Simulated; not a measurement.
# Si2Se2Hf2, r2SCAN: a self-consistent calculation at fixed positions

Program: an electronic-structure code (development build), plane waves with its own PAW datasets. The cell is a known structure type with other elements put in, at an estimated volume. It was generated, and needn't be a real material.

## Input

Lengths are in Å, energies in eV and positions fractional. Keys for the starting density, mixing and convergence are left out.

```yaml
crystal:
  lattice:
    - [3.602842, 0.0, 0.0]
    - [0.0, 3.602842, 0.0]
    - [0.0, 0.0, 8.188278]
  atoms:
    - { symbol: Si, position: [0.0, 0.0, 0.0] }
    - { symbol: Si, position: [0.5, 0.5, 0.0] }
    - { symbol: Se, position: [0.0, 0.5, 0.615] }
    - { symbol: Se, position: [0.5, 0.0, 0.385] }
    - { symbol: Hf, position: [0.0, 0.5, 0.269] }
    - { symbol: Hf, position: [0.5, 0.0, 0.731] }
kpoints:
  mp_grid: { grid: [5, 5, 3], shift: [0.5, 0.5, 0.5] }
magnetization:
  spin_polarized: false
scf:
  occupations: { method: gaussian, width: 0.0185 }
  lower_state_search: "off"
hamiltonian:
  pseudopotentials: { kind: paw }
  xc: r2scan
basis:
  ecutwfc: 500
```

## Result

- Free energy: -43706.8282 eV per cell, -7284.4714 eV per atom (its zero depends on the PAW datasets)
- Energy extrapolated to zero smearing: -43706.8282 eV per cell
- Valence electrons: 92
- k-points at the start of the run: 12
- Spin: not polarised

Electrons near each atom are the smooth valence density's integral over a sphere (radii in Å: Si 1.40, Se 1.40, Hf 1.40). The spheres may overlap, only waves up to 11 Å⁻¹ are summed, and the values aren't ionic charges.

| Atom | Electrons |
|---|---|
| Si 1 | 3.53 |
| Si 2 | 3.53 |
| Se 3 | 15.36 |
| Se 4 | 15.36 |
| Hf 5 | 24.01 |
| Hf 6 | 24.01 |

Long-wave Fourier components of the smooth valence density, as its integral over the cell times exp(-iG·r), in electrons:

| h k l | d, Å | Re | Im |
|---|---|---|---|
| 0 0 1 | 8.188 | -21.6 | 0.00 |
| 0 0 2 | 4.094 | -32.6 | 0.00 |
| 0 1 1 | 3.298 | 0.00 | 21.3 |
| 0 1 -1 | 3.298 | 0.00 | -21.3 |
| 1 0 1 | 3.298 | 0.00 | -21.3 |
| 1 0 -1 | 3.298 | 0.00 | 21.3 |
| 0 0 3 | 2.729 | 24.2 | 0.00 |
| 0 1 2 | 2.705 | 0.00 | 12.6 |
| 0 1 -2 | 2.705 | 0.00 | -12.6 |
| 1 0 2 | 2.705 | 0.00 | -12.6 |
| 1 0 -2 | 2.705 | 0.00 | 12.6 |
| 1 1 0 | 2.548 | -49.0 | 0.00 |
| 1 -1 0 | 2.548 | -49.0 | 0.00 |
| 1 1 1 | 2.433 | 18.5 | 0.00 |

This state isn't known to be the ground state.
